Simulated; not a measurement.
# PrHg, PBE +U: a self-consistent calculation at fixed positions

Program: an electronic-structure code (development build), plane waves with its own PAW datasets. The cell is a slab in vacuum. It was generated, and needn't be a real material.

## Input

Lengths are in Å, energies in eV and positions fractional. Keys for the starting density, mixing and convergence are left out.

```yaml
crystal:
  lattice:
    - [3.701469, 0.0, 0.0]
    - [0.165121, 4.041457, 0.0]
    - [0.0, 0.0, 18.77089774]
  atoms:
    - { symbol: Pr, position: [0.556057, 0.484606, 0.45282864], spin: 2.0 }
    - { symbol: Hg, position: [0.017103, 0.096455, 0.54717137] }
kpoints:
  mp_grid: { grid: [5, 5, 1], shift: [0.0, 0.0, 0.0] }
magnetization:
  spin_polarized: true
scf:
  occupations: { method: fermi_dirac }
hamiltonian:
  pseudopotentials: { kind: paw }
  xc: pbe
  hubbard:
    sites: [{ species: Pr, l: f, u_eff: 5.26 }]
    projectors: all-electron-ortho-atomic
efield:
  axis: 3
  dipole_correction: true
basis:
  ecutwfc: 420
```

## Result

- Free energy: -20746.3060 eV per cell, -10373.1530 eV per atom (its zero depends on the PAW datasets)
- Energy extrapolated to zero smearing: -20746.2576 eV per cell
- Valence electrons: 33
- k-points at the start of the run: 13
- Spin: collinear
- Total spin moment of the cell: about 2.7 μB

Electrons near each atom are the smooth valence density's integral over a sphere (radii in Å: Pr 1.40, Hg 1.40). The spheres may overlap, only waves up to 11 Å⁻¹ are summed, and the values aren't ionic charges. The spin moments are the program's own, from other spheres that don't overlap.

| Atom | Electrons | Spin moment, μB |
|---|---|---|
| Pr 1 | 10.34 | 2.17 |
| Hg 2 | 18.58 | 0.02 |

Eigenvalues of the Hubbard occupation matrices (spin up; spin down):

- Pr 1 4f: 0.00 0.01 0.01 0.01 0.01 0.99 0.99; 0.00 0.00 0.00 0.00 0.00 0.00 0.01

Long-wave Fourier components of the smooth valence density, as its integral over the cell times exp(-iG·r), in electrons:

| h k l | d, Å | Re | Im |
|---|---|---|---|
| 0 0 1 | 18.771 | -31.0 | 2.09 |
| 0 0 2 | 9.385 | 25.4 | -4.10 |
| 0 0 3 | 6.257 | -17.8 | 5.80 |
| 0 0 4 | 4.693 | 9.55 | -6.90 |
| 0 1 0 | 4.042 | 4.88 | -9.43 |
| 0 1 1 | 3.951 | -2.36 | 14.6 |
| 0 1 -1 | 3.951 | -6.95 | 3.23 |
| 0 0 5 | 3.754 | -2.05 | 7.24 |
| 0 1 2 | 3.712 | -0.25 | -18.0 |
| 0 1 -2 | 3.712 | 8.25 | 3.00 |
| 1 0 0 | 3.698 | 7.87 | 0.87 |
| 1 0 1 | 3.629 | -6.37 | 5.14 |
| 1 0 -1 | 3.629 | -8.58 | -6.76 |
| 1 0 2 | 3.441 | 4.31 | -10.3 |

This state isn't known to be the ground state. An open f shell has many self-consistent states, and a run often ends in a higher one.
